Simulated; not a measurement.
# CuO2Ca2Cl2, r2SCAN +U: a self-consistent calculation at fixed positions

Program: an electronic-structure code (development build), plane waves with its own PAW datasets. The cell is strained, with displaced atoms. It was generated, and needn't be a real material. It carries a charge of -1 e.

## Input

Lengths are in Å, energies in eV and positions fractional. Keys for the starting density, mixing and convergence are left out.

```yaml
crystal:
  lattice:
    - [-0.023309, 3.904039, 0.041946]
    - [3.975532, -0.023309, 0.007445]
    - [1.961692, 1.859126, -7.627152]
  atoms:
    - { symbol: Cu, position: [0.03519, 0.01588, 0.981322] }
    - { symbol: O, position: [0.511602, 0.999657, 0.006619] }
    - { symbol: O, position: [0.001051, 0.503858, 0.994274] }
    - { symbol: Ca, position: [0.439923, 0.432032, 0.178142] }
    - { symbol: Ca, position: [0.593978, 0.601462, 0.823689] }
    - { symbol: Cl, position: [0.147943, 0.194734, 0.636869] }
    - { symbol: Cl, position: [0.847604, 0.850647, 0.37694] }
kpoints:
  mp_grid: { grid: [5, 5, 3], shift: [0.5, 0.0, 0.5] }
magnetization:
  spin_polarized: true
scf:
  occupations: { method: fermi_dirac }
hamiltonian:
  pseudopotentials: { kind: paw }
  xc: r2scan
  hubbard:
    projectors: all-electron-ortho-atomic
    sites:
      - { species: Cu, l: d, u_eff: 5.55 }
      - { species: O, l: p, u_eff: 5.13 }
total_charge: -1
basis:
  ecutwfc: 500
```

## Result

- Free energy: -13577.0864 eV per cell, -1939.5838 eV per atom (its zero depends on the PAW datasets)
- Energy extrapolated to zero smearing: -13577.0842 eV per cell
- Valence electrons: 66
- k-points at the start of the run: 38
- Spin: collinear, with every site's spin moment under 0.01 μB

Electrons near each atom are the smooth valence density's integral over a sphere (radii in Å: Cu 1.40, O 0.95, Ca 1.40, Cl 1.28). The spheres may overlap, only waves up to 11 Å⁻¹ are summed, and the values aren't ionic charges.

| Atom | Electrons |
|---|---|
| Cu 1 | 19.37 |
| O 2 | 5.86 |
| O 3 | 5.86 |
| Ca 4 | 8.55 |
| Ca 5 | 8.55 |
| Cl 6 | 6.30 |
| Cl 7 | 6.29 |

Long-wave Fourier components of the smooth valence density, as the integral over the cell of the density times exp(-iG·r), in electrons:

| h k l | d, Å | Re | Im |
|---|---|---|---|
| 0 0 1 | 7.651 | 28.9 | 2.42 |
| 0 1 0 | 3.851 | 8.96 | -0.86 |
| 0 1 1 | 3.844 | 7.95 | 0.67 |
| 0 0 2 | 3.825 | 17.5 | 3.82 |
| 1 0 0 | 3.802 | 9.46 | -1.83 |
| 1 0 1 | 3.763 | 7.08 | 0.25 |
| 0 1 -1 | 3.141 | 8.12 | -2.04 |
| 1 0 -1 | 3.132 | 6.86 | -5.49 |
| 0 1 2 | 3.129 | 9.44 | 2.81 |
| 1 0 2 | 3.068 | 10.6 | 1.48 |
| 1 -1 0 | 2.802 | 22.1 | -0.50 |
| 1 1 1 | 2.769 | 21.2 | -5.66 |
| 1 -1 -1 | 2.642 | 6.56 | -3.70 |
| 1 -1 1 | 2.620 | 4.98 | -0.31 |

This state isn't known to be the ground state.
